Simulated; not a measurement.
# Ni3S3, r2SCAN: a self-consistent calculation at fixed positions

Program: an electronic-structure code (development build), plane waves with its own PAW datasets. The cell is strained, with displaced atoms. It was generated, and needn't be a real material.

## Input

Lengths are in Å, energies in eV and positions fractional. Keys for the starting density, mixing and convergence are left out.

```yaml
crystal:
  lattice:
    - [5.668965, -0.04357, -0.007867]
    - [-2.577288, 5.059852, -0.064298]
    - [0.580818, 0.909362, 2.910803]
  atoms:
    - { symbol: Ni, position: [0.993832, 0.319103, 0.022977] }
    - { symbol: Ni, position: [0.652576, 0.66023, 0.338909] }
    - { symbol: Ni, position: [0.323121, 0.998807, 0.993281] }
    - { symbol: S, position: [0.277704, 0.263674, 0.417336] }
    - { symbol: S, position: [0.72861, 0.990689, 0.690122] }
    - { symbol: S, position: [0.008933, 0.736722, 0.701833] }
kpoints:
  mp_grid: { grid: [4, 4, 6], shift: [0.5, 0.0, 0.5] }
magnetization:
  spin_polarized: false
scf:
  occupations: { method: methfessel_paxton, width: 0.0802 }
  lower_state_search: "off"
hamiltonian:
  pseudopotentials: { kind: paw }
  xc: r2scan
basis:
  ecutwfc: 500
```

## Result

- Free energy: -20252.5611 eV per cell, -3375.4268 eV per atom (its zero depends on the PAW datasets)
- Energy extrapolated to zero smearing: -20252.5615 eV per cell
- Valence electrons: 72
- k-points at the start of the run: 48
- Spin: not polarised

Electrons near each atom are the smooth valence density's integral over a sphere (radii in Å: Ni 1.38, S 1.32). The spheres may overlap, only waves up to 11 Å⁻¹ are summed, and the values aren't ionic charges.

| Atom | Electrons |
|---|---|
| Ni 1 | 17.81 |
| Ni 2 | 17.90 |
| Ni 3 | 18.05 |
| S 4 | 5.65 |
| S 5 | 5.59 |
| S 6 | 5.58 |

Long-wave Fourier components of the smooth valence density, as its integral over the cell times exp(-iG·r), in electrons:

| h k l | d, Å | Re | Im |
|---|---|---|---|
| 1 -1 0 | 4.849 | 4.83 | 0.38 |
| 0 1 0 | 4.829 | 4.25 | -0.61 |
| 1 0 0 | 4.805 | 2.63 | -0.84 |
| 0 0 1 | 2.924 | 15.9 | -9.37 |
| 1 0 1 | 2.910 | 17.8 | -9.50 |
| 0 1 1 | 2.896 | 15.2 | -6.98 |
| 1 -2 0 | 2.800 | -22.9 | -28.4 |
| 2 -1 0 | 2.786 | -25.6 | 27.4 |
| 1 1 0 | 2.775 | -18.4 | -30.9 |
| 1 -1 1 | 2.517 | -16.6 | -11.7 |
| 1 -1 -1 | 2.491 | -21.4 | 10.7 |
| 1 1 1 | 2.469 | -19.6 | -12.9 |
| 2 -2 0 | 2.424 | -3.85 | 1.00 |
| 0 2 0 | 2.414 | -2.55 | -1.33 |

This state isn't known to be the ground state.
